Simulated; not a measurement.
# F12Bi2Ag, PBE: a self-consistent calculation at fixed positions

Program: an electronic-structure code (development build), plane waves with its own PAW datasets. The cell is strained, with displaced atoms. It was generated, and needn't be a real material.

## Input

Lengths are in Å, energies in eV and positions fractional. Keys for the starting density, mixing and convergence are left out.

```yaml
crystal:
  lattice:
    - [5.046226, -0.082166, -0.052564]
    - [2.193674, 5.116363, -0.038205]
    - [0.038272, 2.307438, 8.691026]
  atoms:
    - { symbol: F, position: [0.303883, 0.254217, 0.221874] }
    - { symbol: F, position: [0.635873, 0.716434, 0.754288] }
    - { symbol: F, position: [0.133734, 0.772555, 0.283631] }
    - { symbol: F, position: [0.900259, 0.239843, 0.711437] }
    - { symbol: F, position: [0.715982, 0.763464, 0.106193] }
    - { symbol: F, position: [0.299363, 0.261834, 0.85741] }
    - { symbol: F, position: [0.732566, 0.235879, 0.368061] }
    - { symbol: F, position: [0.281001, 0.724002, 0.594855] }
    - { symbol: Bi, position: [0.752047, 0.036264, 0.205207] }
    - { symbol: Bi, position: [0.288962, 0.937777, 0.765519] }
    - { symbol: F, position: [0.672992, 0.758655, 0.430995] }
    - { symbol: F, position: [0.284447, 0.238176, 0.578776] }
    - { symbol: F, position: [0.805666, 0.283222, 0.051126] }
    - { symbol: F, position: [0.239093, 0.705166, 0.942678] }
    - { symbol: Ag, position: [0.472408, 0.559903, 0.472071] }
kpoints:
  mp_grid: { grid: [4, 4, 2], shift: [0.0, 0.5, 0.0] }
magnetization:
  spin_polarized: false
scf:
  occupations: { method: fermi_dirac }
  lower_state_search: "off"
hamiltonian:
  pseudopotentials: { kind: paw }
  xc: pbe
basis:
  ecutwfc: 420
```

## Result

- Free energy: -42069.0391 eV per cell, -2804.6026 eV per atom (its zero depends on the PAW datasets)
- Energy extrapolated to zero smearing: -42069.0023 eV per cell
- Valence electrons: 133
- k-points at the start of the run: 16
- Spin: not polarised

Electrons near each atom are the smooth valence density's integral over a sphere (radii in Å: F 0.96, Bi 1.40, Ag 1.40). The spheres may overlap, only waves up to 11 Å⁻¹ are summed, and the values aren't ionic charges.

| Atom | Electrons |
|---|---|
| F 1 | 6.61 |
| F 2 | 6.87 |
| F 3 | 6.76 |
| F 4 | 6.67 |
| F 5 | 6.66 |
| F 6 | 6.62 |
| F 7 | 6.71 |
| F 8 | 6.94 |
| Bi 9 | 13.46 |
| Bi 10 | 13.73 |
| F 11 | 6.80 |
| F 12 | 6.68 |
| F 13 | 6.77 |
| F 14 | 6.71 |
| Ag 15 | 19.23 |

Long-wave Fourier components of the smooth valence density, as its integral over the cell times exp(-iG·r), in electrons:

| h k l | d, Å | Re | Im |
|---|---|---|---|
| 0 0 1 | 8.698 | -14.1 | -2.04 |
| 0 1 0 | 4.983 | 3.34 | 6.84 |
| 0 1 1 | 4.892 | 11.6 | -8.10 |
| 1 0 0 | 4.643 | -21.5 | -5.40 |
| 1 1 0 | 4.353 | 17.7 | -7.62 |
| 0 0 2 | 4.349 | -8.95 | -0.09 |
| 1 0 -1 | 4.294 | -9.00 | 7.55 |
| 1 1 1 | 4.094 | 15.7 | 1.58 |
| 1 0 1 | 3.923 | 41.7 | 3.48 |
| 0 1 -1 | 3.917 | 16.1 | -5.25 |
| 0 1 2 | 3.787 | -35.4 | 1.03 |
| 1 1 -1 | 3.718 | -40.2 | 9.87 |
| 1 0 -2 | 3.361 | -19.8 | 7.75 |
| 1 1 2 | 3.280 | 12.8 | 7.11 |

This state isn't known to be the ground state.
